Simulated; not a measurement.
# ScRh3Si, PBE: a self-consistent calculation at fixed positions

Program: an electronic-structure code (development build), plane waves with its own PAW datasets. The cell is a known structure type with other elements put in, then strained and with its atoms displaced. It was generated, and needn't be a real material.

## Input

Lengths are in Å, energies in eV and positions fractional. Keys for the starting density, mixing and convergence are left out.

```yaml
crystal:
  lattice:
    - [4.390012, -0.036704, 0.04126]
    - [-0.036704, 4.462802, -0.07605]
    - [0.04126, -0.07605, 4.218453]
  atoms:
    - { symbol: Sc, position: [0.004911, 0.967555, 0.996719] }
    - { symbol: Rh, position: [0.009184, 0.508745, 0.547729] }
    - { symbol: Rh, position: [0.48388, 0.016253, 0.482534] }
    - { symbol: Rh, position: [0.492943, 0.467073, 0.980133] }
    - { symbol: Si, position: [0.467375, 0.497404, 0.479379] }
kpoints:
  mp_grid: { grid: [4, 4, 4], shift: [0.5, 0.0, 0.5] }
magnetization:
  spin_polarized: false
scf:
  occupations: { method: fermi_dirac }
  lower_state_search: "off"
hamiltonian:
  pseudopotentials: { kind: paw }
  xc: pbe
basis:
  ecutwfc: 420
```

## Result

- Free energy: -21981.9849 eV per cell, -4396.3970 eV per atom (its zero depends on the PAW datasets)
- Energy extrapolated to zero smearing: -21981.9743 eV per cell
- Valence electrons: 66
- k-points at the start of the run: 32
- Spin: not polarised

Electrons near each atom are the smooth valence density's integral over a sphere (radii in Å: Sc 1.40, Rh 1.40, Si 1.40). The spheres may overlap, only waves up to 11 Å⁻¹ are summed, and the values aren't ionic charges.

| Atom | Electrons |
|---|---|
| Sc 1 | 9.32 |
| Rh 2 | 16.52 |
| Rh 3 | 16.43 |
| Rh 4 | 16.61 |
| Si 5 | 5.60 |

Long-wave Fourier components of the smooth valence density, as its integral over the cell times exp(-iG·r), in electrons:

| h k l | d, Å | Re | Im |
|---|---|---|---|
| 0 1 0 | 4.460 | -7.69 | -1.83 |
| 1 0 0 | 4.389 | -7.59 | -3.52 |
| 0 0 1 | 4.216 | -6.92 | 4.04 |
| 1 -1 0 | 3.154 | -3.57 | -5.31 |
| 0 1 -1 | 3.119 | -3.58 | 5.17 |
| 1 1 0 | 3.103 | -3.85 | 5.45 |
| 1 0 1 | 3.069 | -2.92 | 4.67 |
| 1 0 -1 | 3.012 | -3.12 | -2.03 |
| 0 1 1 | 3.012 | -3.70 | -5.74 |
| 1 -1 1 | 2.573 | 31.5 | -1.62 |
| 1 1 -1 | 2.513 | 31.4 | 2.46 |
| 1 1 1 | 2.486 | 29.8 | 1.40 |
| 1 -1 -1 | 2.481 | 30.3 | -0.46 |
| 0 2 0 | 2.230 | 27.1 | 2.53 |

This state isn't known to be the ground state.
